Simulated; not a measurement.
# RbBr4, r2SCAN: a self-consistent calculation at fixed positions

Program: an electronic-structure code (development build), plane waves with its own PAW datasets. The system is an isolated atom, molecule or cluster in a periodic box.

## Input

Lengths are in Å, energies in eV and positions fractional. Keys for the starting density, mixing and convergence are left out.

```yaml
crystal:
  lattice:
    - [14.184801, 0.0, 0.0]
    - [0.0, 16.798112, 0.0]
    - [0.0, 0.0, 15.561526]
  atoms:
    - { symbol: Rb, position: [0.506886584, 0.500893178, 0.50885192] }
    - { symbol: Br, position: [0.46225149, 0.303701923, 0.483018786] }
    - { symbol: Br, position: [0.359653887, 0.532425755, 0.327835389] }
    - { symbol: Br, position: [0.548419827, 0.696298077, 0.521775363] }
    - { symbol: Br, position: [0.640346113, 0.450275308, 0.672164611] }
kpoints:
  mp_grid: { grid: [1, 1, 1], shift: [0.0, 0.0, 0.0] }
magnetization:
  spin_polarized: false
scf:
  occupations: { method: gaussian, width: 0.054 }
  lower_state_search: "off"
hamiltonian:
  pseudopotentials: { kind: paw }
  xc: r2scan
total_charge: -1
basis:
  ecutwfc: 500
```

## Result

- Free energy: -14454.6124 eV per cell, -2890.9225 eV per atom (its zero depends on the PAW datasets)
- Energy extrapolated to zero smearing: -14454.5651 eV per cell
- Valence electrons: 38
- k-points at the start of the run: 1
- Spin: not polarised

Electrons near each atom are the smooth valence density's integral over a sphere (radii in Å: Rb 1.40, Br 1.40). The spheres may overlap, only waves up to 11 Å⁻¹ are summed, and the values aren't ionic charges.

| Atom | Electrons |
|---|---|
| Rb 1 | 7.45 |
| Br 2 | 5.91 |
| Br 3 | 5.90 |
| Br 4 | 5.92 |
| Br 5 | 5.92 |

Long-wave Fourier components of the smooth valence density, as its integral over the cell times exp(-iG·r), in electrons:

| h k l | d, Å | Re | Im |
|---|---|---|---|
| 0 1 0 | 16.798 | -26.8 | -0.69 |
| 0 0 1 | 15.562 | -29.0 | 0.68 |
| 1 0 0 | 14.185 | -30.7 | 0.82 |
| 0 1 1 | 11.416 | 20.3 | -0.05 |
| 0 1 -1 | 11.416 | 17.2 | 0.66 |
| 1 1 0 | 10.838 | 19.9 | 0.16 |
| 1 -1 0 | 10.838 | 21.5 | -0.87 |
| 1 0 1 | 10.483 | 15.2 | -1.41 |
| 1 0 -1 | 10.483 | 34.7 | -0.15 |
| 1 1 1 | 8.893 | -5.11 | 0.90 |
| 1 1 -1 | 8.893 | -22.0 | -0.63 |
| 1 -1 1 | 8.893 | -8.45 | 0.71 |
| 1 -1 -1 | 8.893 | -27.1 | 0.67 |
| 0 2 0 | 8.399 | 8.68 | 1.14 |

This state isn't known to be the ground state.
